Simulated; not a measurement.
# Cs2SnCl6, a composed functional: a self-consistent calculation at fixed positions

Program: an electronic-structure code (development build), plane waves with its own PAW datasets. The cell matches entry 1010400 of the Crystallography Open Database, at 0.978 times its volume per atom.

## Input

Lengths are in Å, energies in eV and positions fractional. Keys for the starting density, mixing and convergence are left out.

```yaml
crystal:
  lattice:
    - [0.0, 5.134918, 5.134918]
    - [5.134918, 0.0, 5.134918]
    - [5.134918, 5.134918, 0.0]
  atoms:
    - { symbol: Cs, position: [0.25, 0.25, 0.25] }
    - { symbol: Cs, position: [0.75, 0.75, 0.75] }
    - { symbol: Sn, position: [0.0, 0.0, 0.0] }
    - { symbol: Cl, position: [0.76, 0.24, 0.24] }
    - { symbol: Cl, position: [0.24, 0.76, 0.24] }
    - { symbol: Cl, position: [0.24, 0.76, 0.76] }
    - { symbol: Cl, position: [0.76, 0.24, 0.76] }
    - { symbol: Cl, position: [0.24, 0.24, 0.76] }
    - { symbol: Cl, position: [0.76, 0.76, 0.24] }
kpoints:
  mp_grid: { grid: [3, 3, 3], shift: [0.0, 0.0, 0.0] }
magnetization:
  spin_polarized: false
scf:
  occupations: { method: gaussian, width: 0.0655 }
  lower_state_search: "off"
hamiltonian:
  pseudopotentials: { kind: paw }
  xc: { exchange: b88, correlation: lda }
basis:
  ecutwfc: 420
```

## Result

- Free energy: -24238.1008 eV per cell, -2693.1223 eV per atom (its zero depends on the PAW datasets)
- Energy extrapolated to zero smearing: -24238.1008 eV per cell
- Valence electrons: 74
- k-points at the start of the run: 4
- Spin: not polarised

Electrons near each atom are the smooth valence density's integral over a sphere (radii in Å: Cs 1.40, Sn 1.40, Cl 1.28). The spheres may overlap, only waves up to 11 Å⁻¹ are summed, and the values aren't ionic charges.

| Atom | Electrons |
|---|---|
| Cs 1 | 6.71 |
| Cs 2 | 6.71 |
| Sn 3 | 12.23 |
| Cl 4 | 6.26 |
| Cl 5 | 6.26 |
| Cl 6 | 6.26 |
| Cl 7 | 6.26 |
| Cl 8 | 6.26 |
| Cl 9 | 6.26 |

Long-wave Fourier components of the smooth valence density, as its integral over the cell times exp(-iG·r), in electrons:

| h k l | d, Å | Re | Im |
|---|---|---|---|
| 0 0 1 | 5.929 | 13.9 | 0.00 |
| 0 1 0 | 5.929 | 13.9 | 0.00 |
| 1 0 0 | 5.929 | 13.9 | 0.00 |
| 1 1 1 | 5.929 | 13.9 | 0.00 |
| 0 1 1 | 5.135 | 10.4 | 0.00 |
| 1 0 1 | 5.135 | 10.4 | 0.00 |
| 1 1 0 | 5.135 | 10.4 | 0.00 |
| 1 2 1 | 3.631 | 8.72 | 0.00 |
| 2 1 1 | 3.631 | 8.72 | 0.00 |
| 0 1 -1 | 3.631 | 8.72 | 0.00 |
| 1 0 -1 | 3.631 | 8.72 | 0.00 |
| 1 1 2 | 3.631 | 8.72 | 0.00 |
| 1 -1 0 | 3.631 | 8.72 | 0.00 |
| 0 1 2 | 3.096 | 7.78 | 0.00 |

This state isn't known to be the ground state.
